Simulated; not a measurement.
# Si2Gd, HSE06: a self-consistent calculation at fixed positions

Program: an electronic-structure code (development build), plane waves with its own PAW datasets. The cell is a known structure type with other elements put in, at an estimated volume. It was generated, and needn't be a real material.

## Input

Lengths are in Å, energies in eV and positions fractional. Keys for the starting density, mixing and convergence are left out.

```yaml
crystal:
  lattice:
    - [3.773407, 0.0, 0.0]
    - [-1.886704, 3.267867, 0.0]
    - [0.0, 0.0, 4.451666]
  atoms:
    - { symbol: Si, position: [0.3333, 0.6667, 0.5] }
    - { symbol: Si, position: [0.6666, 0.3333, 0.5] }
    - { symbol: Gd, position: [0.0, 0.0, 0.0] }
kpoints:
  mp_grid: { grid: [3, 3, 2], shift: [0, 0, 0] }
magnetization:
  spin_polarized: false
scf:
  occupations: { method: fermi_dirac, width: 0.0104 }
hamiltonian:
  pseudopotentials: { kind: paw }
  xc: hse06
basis:
  ecutwfc: 420
```

## Result

The hybrid ran on the mesh above. Its free energy and density were then corrected to a 6×6×4 mesh, by adding the change that a PBE run showed between the two meshes.

- Free energy: -10599.3139 eV per cell, -3533.1046 eV per atom (its zero depends on the PAW datasets)
- Valence electrons: 26
- Spin: not polarised

Electrons near each atom are the smooth valence density's integral over a sphere (radii in Å: Si 1.40, Gd 1.40). The spheres may overlap, only waves up to 11 Å⁻¹ are summed, and the values aren't ionic charges.

| Atom | Electrons |
|---|---|
| Si 1 | 3.99 |
| Si 2 | 3.99 |
| Gd 3 | 16.00 |

Long-wave Fourier components of the smooth valence density, as its integral over the cell times exp(-iG·r), in electrons:

| h k l | d, Å | Re | Im |
|---|---|---|---|
| 0 0 1 | 4.452 | 9.19 | 0.00 |
| 0 1 0 | 3.268 | 9.92 | 0.00 |
| 1 0 0 | 3.268 | 9.97 | 0.00 |
| 1 -1 0 | 3.268 | 9.97 | 0.00 |
| 0 1 1 | 2.634 | 10.1 | 0.00 |
| 0 1 -1 | 2.634 | 10.1 | 0.00 |
| 1 0 1 | 2.634 | 10.1 | 0.00 |
| 1 0 -1 | 2.634 | 10.1 | 0.00 |
| 1 -1 1 | 2.634 | 10.1 | 0.00 |
| 1 -1 -1 | 2.634 | 10.1 | 0.00 |
| 0 0 2 | 2.226 | 8.19 | 0.00 |
| 1 1 0 | 1.887 | 5.84 | 0.00 |
| 1 -2 0 | 1.887 | 5.84 | 0.00 |
| 2 -1 0 | 1.887 | 5.88 | 0.00 |

A later search on this cell and these settings reached a lower state, so the state above isn't the ground state.
